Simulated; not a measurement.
# SnB2O6Mg, PBE: a self-consistent calculation at fixed positions

Program: an electronic-structure code (development build), plane waves with its own PAW datasets. The cell matches entry 1510753 of the Crystallography Open Database, at 0.976 times its volume per atom.

## Input

Lengths are in Å, energies in eV and positions fractional. Keys for the starting density, mixing and convergence are left out.

```yaml
crystal:
  lattice:
    - [2.334287, 4.043102, 0.0]
    - [-2.334287, 4.043102, 0.0]
    - [-2.334287, 1.347698, 4.936043]
  atoms:
    - { symbol: Sn, position: [0.5, 1.0, 0.5] }
    - { symbol: B, position: [0.27, 0.46, 0.81] }
    - { symbol: B, position: [0.73, 0.54, 0.19] }
    - { symbol: O, position: [0.524, 0.243, 0.735] }
    - { symbol: O, position: [0.233, 0.789, 0.735] }
    - { symbol: O, position: [0.978, 0.498, 0.735] }
    - { symbol: O, position: [0.476, 0.757, 0.265] }
    - { symbol: O, position: [0.767, 0.211, 0.265] }
    - { symbol: O, position: [0.022, 0.502, 0.265] }
    - { symbol: Mg, position: [0.0, 0.0, 0.0] }
kpoints:
  mp_grid: { grid: [5, 5, 4], shift: [0.0, 0.5, 0.0] }
magnetization:
  spin_polarized: false
scf:
  occupations: { method: fermi_dirac }
  lower_state_search: "off"
hamiltonian:
  pseudopotentials: { kind: paw }
  xc: pbe
basis:
  ecutwfc: 420
```

## Result

- Free energy: -11669.0029 eV per cell, -1166.9003 eV per atom (its zero depends on the PAW datasets)
- Energy extrapolated to zero smearing: -11669.0029 eV per cell
- Valence electrons: 66
- k-points at the start of the run: 51
- Spin: not polarised

Electrons near each atom are the smooth valence density's integral over a sphere (radii in Å: Sn 1.40, B 1.15, O 0.95, Mg 1.40). The spheres may overlap, only waves up to 11 Å⁻¹ are summed, and the values aren't ionic charges.

| Atom | Electrons |
|---|---|
| Sn 1 | 12.46 |
| B 2 | 6.00 |
| B 3 | 6.00 |
| O 4 | 5.96 |
| O 5 | 5.96 |
| O 6 | 5.96 |
| O 7 | 5.96 |
| O 8 | 5.96 |
| O 9 | 5.96 |
| Mg 10 | 9.46 |

Long-wave Fourier components of the smooth valence density, as its integral over the cell times exp(-iG·r), in electrons:

| h k l | d, Å | Re | Im |
|---|---|---|---|
| 0 0 1 | 4.936 | -4.07 | 0.00 |
| 0 1 1 | 3.900 | -0.99 | 0.00 |
| 1 0 0 | 3.900 | -0.99 | 0.00 |
| 1 1 0 | 3.900 | -0.99 | 0.00 |
| 0 1 0 | 3.549 | 6.74 | 0.00 |
| 1 0 -1 | 3.549 | 6.74 | 0.00 |
| 1 1 1 | 3.549 | 6.74 | 0.00 |
| 0 1 2 | 2.730 | 21.9 | 0.00 |
| 1 0 1 | 2.730 | 21.9 | 0.00 |
| 1 1 -1 | 2.730 | 21.9 | 0.00 |
| 0 0 2 | 2.468 | -11.2 | 0.00 |
| 0 1 -1 | 2.389 | -0.80 | 0.00 |
| 1 0 -2 | 2.389 | -0.80 | 0.00 |
| 1 1 2 | 2.389 | -0.80 | 0.00 |

This state isn't known to be the ground state.
